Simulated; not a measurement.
# GeAg2S7BaTl3As, r2SCAN: a self-consistent calculation at fixed positions

Program: an electronic-structure code (development build), plane waves with its own PAW datasets. The cell is a stack of two films. It was generated, and needn't be a real material.

## Input

Lengths are in Å, energies in eV and positions fractional. Keys for the starting density, mixing and convergence are left out.

```yaml
crystal:
  lattice:
    - [6.333895, -0.028908, -0.153198]
    - [-2.140847, -5.699801, 0.229401]
    - [-0.280889, -0.346332, 10.894735]
  atoms:
    - { symbol: Ge, position: [0.762164, 0.546495, 0.062531] }
    - { symbol: Ag, position: [0.743107, 0.627196, 0.418155] }
    - { symbol: Ag, position: [0.404775, 0.908358, 0.180735] }
    - { symbol: S, position: [0.803628, 0.942174, 0.087907] }
    - { symbol: S, position: [0.602234, 0.350575, 0.234143] }
    - { symbol: S, position: [0.168222, 0.812869, 0.381301] }
    - { symbol: S, position: [0.128966, 0.550257, 0.050092] }
    - { symbol: Ba, position: [0.059948, 0.271914, 0.297401] }
    - { symbol: Tl, position: [0.703171, 0.737251, 0.674803] }
    - { symbol: Tl, position: [0.553423, 0.238721, 0.836425] }
    - { symbol: Tl, position: [0.137811, 0.560063, 0.849165] }
    - { symbol: As, position: [0.225298, 0.243444, 0.589072] }
    - { symbol: S, position: [0.966409, 0.972213, 0.883345] }
    - { symbol: S, position: [0.176889, 0.838173, 0.590243] }
    - { symbol: S, position: [0.858766, 0.199183, 0.584987] }
kpoints:
  mp_grid: { grid: [3, 3, 2], shift: [0.0, 0.5, 0.5] }
magnetization:
  spin_polarized: false
scf:
  occupations: { method: gaussian, width: 0.0112 }
  lower_state_search: "off"
hamiltonian:
  pseudopotentials: { kind: paw }
  xc: r2scan
basis:
  ecutwfc: 500
```

## Result

- Free energy: -71059.5436 eV per cell, -4737.3029 eV per atom (its zero depends on the PAW datasets)
- Energy extrapolated to zero smearing: -71059.5436 eV per cell
- Valence electrons: 158
- k-points at the start of the run: 9
- Spin: not polarised

Electrons near each atom are the smooth valence density's integral over a sphere (radii in Å: Ge 1.40, Ag 1.40, S 1.32, Ba 1.40, Tl 1.40, As 1.40). The spheres may overlap, only waves up to 11 Å⁻¹ are summed, and the values aren't ionic charges.

| Atom | Electrons |
|---|---|
| Ge 1 | 13.04 |
| Ag 2 | 17.91 |
| Ag 3 | 17.91 |
| S 4 | 5.22 |
| S 5 | 5.39 |
| S 6 | 5.30 |
| S 7 | 5.60 |
| Ba 8 | 7.37 |
| Tl 9 | 11.23 |
| Tl 10 | 11.17 |
| Tl 11 | 11.44 |
| As 12 | 14.01 |
| S 13 | 5.08 |
| S 14 | 5.21 |
| S 15 | 5.31 |

Long-wave Fourier components of the smooth valence density, as its integral over the cell times exp(-iG·r), in electrons:

| h k l | d, Å | Re | Im |
|---|---|---|---|
| 0 0 1 | 10.869 | -1.61 | -4.86 |
| 1 0 0 | 5.938 | 2.21 | 9.82 |
| 0 1 0 | 5.701 | -12.2 | 12.3 |
| 0 0 2 | 5.434 | -1.38 | -11.2 |
| 1 0 -1 | 5.266 | -10.5 | -5.90 |
| 0 1 1 | 5.185 | 10.5 | -1.21 |
| 1 0 1 | 5.158 | -1.67 | 9.78 |
| 1 -1 0 | 5.082 | 5.37 | -19.8 |
| 0 1 -1 | 4.922 | -14.2 | 5.64 |
| 1 -1 -1 | 4.747 | -21.9 | -13.6 |
| 1 -1 1 | 4.473 | -35.7 | 12.3 |
| 0 1 2 | 4.064 | -14.1 | -12.5 |
| 1 0 -2 | 4.059 | 22.7 | 0.83 |
| 1 0 2 | 3.960 | 10.4 | 19.6 |

This state isn't known to be the ground state.
